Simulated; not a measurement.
# IrSe2, PBE: a self-consistent calculation at fixed positions

Program: an electronic-structure code (development build), plane waves with its own PAW datasets. The cell is a known structure type with other elements put in, then strained and with its atoms displaced. It was generated, and needn't be a real material.

## Input

Lengths are in Å, energies in eV and positions fractional. Keys for the starting density, mixing and convergence are left out.

```yaml
crystal:
  lattice:
    - [3.659666, -0.015432, 0.031442]
    - [-1.843197, 3.152826, 0.009692]
    - [0.043147, 0.040268, 4.97376]
  atoms:
    - { symbol: Ir, position: [0.926613, 0.012025, 0.97984] }
    - { symbol: Se, position: [0.360156, 0.728569, 0.246754] }
    - { symbol: Se, position: [0.677103, 0.328129, 0.80647] }
kpoints:
  mp_grid: { grid: [6, 6, 4], shift: [0.0, 0.0, 0.0] }
magnetization:
  spin_polarized: false
scf:
  occupations: { method: cold, width: 0.0211 }
  lower_state_search: "off"
hamiltonian:
  pseudopotentials: { kind: paw }
  xc: pbe
basis:
  ecutwfc: 420
```

## Result

- Free energy: -22871.1599 eV per cell, -7623.7200 eV per atom (its zero depends on the PAW datasets)
- Energy extrapolated to zero smearing: -22871.1599 eV per cell
- Valence electrons: 49
- k-points at the start of the run: 76
- Spin: not polarised

Electrons near each atom are the smooth valence density's integral over a sphere (radii in Å: Ir 1.40, Se 1.40). The spheres may overlap, only waves up to 11 Å⁻¹ are summed, and the values aren't ionic charges.

| Atom | Electrons |
|---|---|
| Ir 1 | 16.93 |
| Se 2 | 15.34 |
| Se 3 | 16.08 |

Long-wave Fourier components of the smooth valence density, as its integral over the cell times exp(-iG·r), in electrons:

| h k l | d, Å | Re | Im |
|---|---|---|---|
| 0 0 1 | 4.973 | 18.6 | 0.88 |
| 1 -1 0 | 3.175 | -5.09 | 4.55 |
| 1 0 0 | 3.151 | -2.76 | 6.07 |
| 0 1 0 | 3.145 | 3.64 | 0.42 |
| 1 0 1 | 2.690 | -10.6 | 10.2 |
| 1 -1 1 | 2.684 | 19.8 | 4.14 |
| 0 1 1 | 2.678 | 25.4 | -5.49 |
| 1 -1 -1 | 2.668 | -9.10 | -0.39 |
| 0 1 -1 | 2.639 | -11.2 | -1.53 |
| 1 0 -1 | 2.634 | 22.5 | 3.62 |
| 0 0 2 | 2.486 | -8.83 | 7.82 |
| 1 0 2 | 1.974 | 6.90 | 2.36 |
| 0 1 2 | 1.966 | 13.9 | -3.79 |
| 1 -1 2 | 1.964 | 16.7 | 0.36 |

This state isn't known to be the ground state.
